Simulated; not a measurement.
# HfF6Rb2, PBE with spin-orbit coupling: a self-consistent calculation at fixed positions

Program: an electronic-structure code (development build), plane waves with its own PAW datasets. The cell is a known structure type with other elements put in, then strained and with its atoms displaced. It was generated, and needn't be a real material.

## Input

Lengths are in Å, energies in eV and positions fractional. Keys for the starting density, mixing and convergence are left out.

```yaml
crystal:
  lattice:
    - [3.104242, 5.528596, -0.020311]
    - [-3.130373, 5.543683, -0.057397]
    - [0.028985, -0.035066, 4.941908]
  atoms:
    - { symbol: Hf, position: [0.005598, 0.008964, 0.040819] }
    - { symbol: F, position: [0.139005, 0.701211, 0.174131] }
    - { symbol: F, position: [0.124635, 0.199456, 0.202706] }
    - { symbol: F, position: [0.68074, 0.14186, 0.203707] }
    - { symbol: F, position: [0.839001, 0.326448, 0.821847] }
    - { symbol: F, position: [0.324287, 0.789492, 0.81764] }
    - { symbol: F, position: [0.814194, 0.829435, 0.800039] }
    - { symbol: Rb, position: [0.358257, 0.311873, 0.696513] }
    - { symbol: Rb, position: [0.657801, 0.65148, 0.296127] }
kpoints:
  mp_grid: { grid: [4, 4, 4], shift: [0.0, 0.5, 0.0] }
magnetization:
  noncollinear: true
  spin_orbit: true
scf:
  occupations: { method: gaussian, width: 0.0344 }
hamiltonian:
  pseudopotentials: { kind: paw_fr }
  xc: pbe
basis:
  ecutwfc: 420
```

## Result

- Free energy: -27138.3292 eV per cell, -3015.3699 eV per atom (its zero depends on the PAW datasets)
- Energy extrapolated to zero smearing: -27138.3292 eV per cell
- Valence electrons: 86
- k-points at the start of the run: 32
- Spin: spinor wavefunctions, with every site's spin moment under 0.01 μB

Electrons near each atom are the smooth valence density's integral over a sphere (radii in Å: Hf 1.40, F 0.96, Rb 1.40). The spheres may overlap, only waves up to 11 Å⁻¹ are summed, and the values aren't ionic charges.

| Atom | Electrons |
|---|---|
| Hf 1 | 24.84 |
| F 2 | 6.83 |
| F 3 | 6.78 |
| F 4 | 6.75 |
| F 5 | 6.72 |
| F 6 | 6.72 |
| F 7 | 6.67 |
| Rb 8 | 7.44 |
| Rb 9 | 7.45 |

Long-wave Fourier components of the smooth valence density, as its integral over the cell times exp(-iG·r), in electrons:

| h k l | d, Å | Re | Im |
|---|---|---|---|
| 1 1 0 | 5.536 | 24.1 | -1.59 |
| 0 1 0 | 5.443 | 21.6 | -0.65 |
| 1 0 0 | 5.421 | 23.5 | 1.84 |
| 0 0 1 | 4.941 | 31.3 | -5.59 |
| 1 1 -1 | 3.712 | 24.7 | 2.98 |
| 0 1 -1 | 3.690 | 23.4 | 6.74 |
| 1 1 1 | 3.661 | 22.4 | -6.92 |
| 1 0 1 | 3.658 | 23.7 | -8.25 |
| 1 0 -1 | 3.646 | 23.9 | 7.01 |
| 0 1 1 | 3.628 | 18.9 | -5.37 |
| 1 2 0 | 3.182 | 14.3 | 4.53 |
| 2 1 0 | 3.169 | 16.0 | -6.89 |
| 1 -1 0 | 3.117 | 15.1 | 2.94 |
| 2 2 0 | 2.768 | -0.31 | -5.45 |

This state isn't known to be the ground state.
